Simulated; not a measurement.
# Mg4Bi4Ca2, PBE: a self-consistent calculation at fixed positions

Program: an electronic-structure code (development build), plane waves with its own PAW datasets. The cell is disordered. It was generated, and needn't be a real material.

## Input

Lengths are in Å, energies in eV and positions fractional. Keys for the starting density, mixing and convergence are left out.

```yaml
crystal:
  lattice:
    - [7.251111, 0.948015, 0.345268]
    - [-0.728875, 7.457862, -0.853891]
    - [0.770829, 1.343045, 6.037326]
  atoms:
    - { symbol: Mg, position: [0.341037, 0.489108, 0.225225] }
    - { symbol: Mg, position: [0.158307, 0.99778, 0.094266] }
    - { symbol: Mg, position: [0.524335, 0.015648, 0.674171] }
    - { symbol: Mg, position: [0.825804, 0.558411, 0.87256] }
    - { symbol: Bi, position: [0.183518, 0.780413, 0.649033] }
    - { symbol: Bi, position: [0.925459, 0.623998, 0.353744] }
    - { symbol: Bi, position: [0.426463, 0.424527, 0.718149] }
    - { symbol: Bi, position: [0.711726, 0.277164, 0.27822] }
    - { symbol: Ca, position: [0.041026, 0.214692, 0.598483] }
    - { symbol: Ca, position: [0.584682, 0.867944, 0.17328] }
kpoints:
  mp_grid: { grid: [3, 3, 3], shift: [0.0, 0.5, 0.5] }
magnetization:
  spin_polarized: false
scf:
  occupations: { method: fermi_dirac }
  lower_state_search: "off"
hamiltonian:
  pseudopotentials: { kind: paw }
  xc: pbe
basis:
  ecutwfc: 420
```

## Result

- Free energy: -60915.4106 eV per cell, -6091.5411 eV per atom (its zero depends on the PAW datasets)
- Energy extrapolated to zero smearing: -60915.3096 eV per cell
- Valence electrons: 120
- k-points at the start of the run: 14
- Spin: not polarised

Electrons near each atom are the smooth valence density's integral over a sphere (radii in Å: Mg 1.40, Bi 1.40, Ca 1.40). The spheres may overlap, only waves up to 11 Å⁻¹ are summed, and the values aren't ionic charges.

| Atom | Electrons |
|---|---|
| Mg 1 | 8.75 |
| Mg 2 | 8.70 |
| Mg 3 | 8.79 |
| Mg 4 | 8.75 |
| Bi 5 | 12.83 |
| Bi 6 | 12.85 |
| Bi 7 | 12.81 |
| Bi 8 | 12.86 |
| Ca 9 | 8.34 |
| Ca 10 | 8.36 |

Long-wave Fourier components of the smooth valence density, as its integral over the cell times exp(-iG·r), in electrons:

| h k l | d, Å | Re | Im |
|---|---|---|---|
| 0 1 0 | 7.510 | -12.7 | 3.03 |
| 1 0 0 | 7.178 | -1.77 | -2.85 |
| 0 0 1 | 6.088 | -11.8 | -1.90 |
| 1 1 0 | 5.213 | 5.53 | 3.43 |
| 1 -1 0 | 5.165 | -10.3 | -16.8 |
| 1 0 1 | 5.165 | 10.2 | -1.43 |
| 0 1 1 | 4.947 | 1.98 | 4.55 |
| 0 1 -1 | 4.538 | 4.65 | 0.45 |
| 1 1 1 | 4.427 | -1.85 | -9.23 |
| 1 0 -1 | 4.253 | -19.1 | 7.04 |
| 1 -1 1 | 4.103 | 14.0 | 1.76 |
| 1 -1 -1 | 3.793 | 6.92 | -5.28 |
| 0 2 0 | 3.755 | 9.79 | 3.38 |
| 1 1 -1 | 3.615 | -2.73 | -8.22 |

This state isn't known to be the ground state.
